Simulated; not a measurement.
# EuSe, PBE: a self-consistent calculation at fixed positions

Program: an electronic-structure code (development build), plane waves with its own PAW datasets. The cell is a known structure type with other elements put in, then strained and with its atoms displaced. It was generated, and needn't be a real material.

## Input

Lengths are in Å, energies in eV and positions fractional. Keys for the starting density, mixing and convergence are left out.

```yaml
crystal:
  lattice:
    - [0.035516, 3.199614, 3.216405]
    - [3.096028, 0.037935, 3.213986]
    - [3.066633, 3.1678, 0.06733]
  atoms:
    - { symbol: Eu, position: [0.930966, 0.996099, 0.021031] }
    - { symbol: Se, position: [0.486211, 0.51935, 0.493193] }
kpoints:
  mp_grid: { grid: [5, 5, 5], shift: [0.5, 0.5, 0.5] }
magnetization:
  spin_polarized: false
scf:
  occupations: { method: fermi_dirac }
  lower_state_search: "off"
hamiltonian:
  pseudopotentials: { kind: paw }
  xc: pbe
basis:
  ecutwfc: 420
```

## Result

- Free energy: -14232.6290 eV per cell, -7116.3145 eV per atom (its zero depends on the PAW datasets)
- Energy extrapolated to zero smearing: -14232.1770 eV per cell
- Valence electrons: 33
- k-points at the start of the run: 63
- Spin: not polarised

Electrons near each atom are the smooth valence density's integral over a sphere (radii in Å: Eu 1.40, Se 1.40). The spheres may overlap, only waves up to 11 Å⁻¹ are summed, and the values aren't ionic charges.

| Atom | Electrons |
|---|---|
| Eu 1 | 14.71 |
| Se 2 | 15.07 |

Long-wave Fourier components of the smooth valence density, as its integral over the cell times exp(-iG·r), in electrons:

| h k l | d, Å | Re | Im |
|---|---|---|---|
| 1 1 1 | 3.674 | -1.61 | 3.54 |
| 1 0 0 | 3.618 | -2.02 | 3.66 |
| 0 1 0 | 3.617 | -0.94 | 1.76 |
| 0 0 1 | 3.571 | -1.13 | -1.99 |
| 1 1 0 | 3.180 | 20.4 | 4.09 |
| 1 0 1 | 3.164 | 20.9 | 4.46 |
| 0 1 1 | 3.063 | 20.8 | -1.93 |
| 2 1 1 | 2.268 | 13.9 | 5.78 |
| 1 2 1 | 2.229 | 15.1 | 1.43 |
| 0 1 -1 | 2.219 | 15.3 | -0.31 |
| 1 1 2 | 2.203 | 15.3 | 1.76 |
| 1 -1 0 | 2.199 | 14.6 | 4.50 |
| 1 0 -1 | 2.184 | 14.2 | 4.03 |
| 2 2 1 | 1.933 | -3.41 | 4.21 |

This state isn't known to be the ground state.
